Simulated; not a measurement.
# Zn2O8Al4, a composed functional: a self-consistent calculation at fixed positions

Program: an electronic-structure code (development build), plane waves with its own PAW datasets. The cell is a crystal's, with a point defect. It was generated, and needn't be a real material.

## Input

Lengths are in Å, energies in eV and positions fractional. Keys for the starting density, mixing and convergence are left out.

```yaml
crystal:
  lattice:
    - [-0.052738, 4.088974, 4.066439]
    - [3.901183, 0.024328, 3.989373]
    - [3.90646, 4.017185, 0.019052]
  atoms:
    - { symbol: Zn, position: [0.131498, 0.12096, 0.114333] }
    - { symbol: Zn, position: [0.858454, 0.882307, 0.863494] }
    - { symbol: O, position: [0.521786, 0.485724, 0.498056] }
    - { symbol: Al, position: [0.971263, 0.515465, 0.508734] }
    - { symbol: Al, position: [0.487558, 0.516045, 0.002622] }
    - { symbol: Al, position: [0.45793, 0.012187, 0.534495] }
    - { symbol: Al, position: [0.273152, 0.243664, 0.263231] }
    - { symbol: O, position: [0.278545, 0.722472, 0.74692] }
    - { symbol: O, position: [0.288355, 0.249055, 0.718488] }
    - { symbol: O, position: [0.734127, 0.302552, 0.741973] }
    - { symbol: O, position: [0.710884, 0.244353, 0.265482] }
    - { symbol: O, position: [0.762632, 0.707174, 0.74775] }
    - { symbol: O, position: [0.267244, 0.745052, 0.258933] }
    - { symbol: O, position: [0.735987, 0.757053, 0.264475] }
kpoints:
  mp_grid: { grid: [4, 4, 4], shift: [0.5, 0.0, 0.0] }
magnetization:
  spin_polarized: false
scf:
  occupations: { method: fermi_dirac }
  lower_state_search: "off"
hamiltonian:
  pseudopotentials: { kind: paw }
  xc: { exchange: r2scan, correlation: pbesol }
basis:
  ecutwfc: 500
```

## Result

- Free energy: -13373.8555 eV per cell, -955.2754 eV per atom (its zero depends on the PAW datasets)
- Energy extrapolated to zero smearing: -13373.7503 eV per cell
- Valence electrons: 84
- k-points at the start of the run: 32
- Spin: not polarised

Electrons near each atom are the smooth valence density's integral over a sphere (radii in Å: Zn 1.40, O 0.95, Al 1.40). The spheres may overlap, only waves up to 11 Å⁻¹ are summed, and the values aren't ionic charges.

| Atom | Electrons |
|---|---|
| Zn 1 | 12.80 |
| Zn 2 | 12.44 |
| O 3 | 5.30 |
| Al 4 | 4.07 |
| Al 5 | 3.97 |
| Al 6 | 4.16 |
| Al 7 | 3.58 |
| O 8 | 5.77 |
| O 9 | 5.86 |
| O 10 | 5.83 |
| O 11 | 5.71 |
| O 12 | 6.01 |
| O 13 | 5.81 |
| O 14 | 5.75 |

Long-wave Fourier components of the smooth valence density, as its integral over the cell times exp(-iG·r), in electrons:

| h k l | d, Å | Re | Im |
|---|---|---|---|
| 1 0 0 | 4.691 | 1.72 | 4.68 |
| 1 1 1 | 4.608 | -13.0 | -4.82 |
| 0 0 1 | 4.582 | 4.60 | 4.98 |
| 0 1 0 | 4.573 | 4.34 | 3.38 |
| 1 0 1 | 4.040 | 6.17 | -0.42 |
| 1 1 0 | 4.017 | 6.80 | -0.57 |
| 0 1 1 | 3.930 | 8.27 | -2.32 |
| 2 1 1 | 2.883 | -16.6 | 1.19 |
| 1 -1 0 | 2.833 | 16.5 | -3.07 |
| 1 0 -1 | 2.830 | 16.9 | -1.09 |
| 0 1 -1 | 2.815 | 16.1 | 3.24 |
| 1 1 2 | 2.801 | -16.1 | -0.82 |
| 1 2 1 | 2.789 | -17.0 | -2.95 |
| 2 0 1 | 2.456 | -18.3 | -4.43 |

This state isn't known to be the ground state.
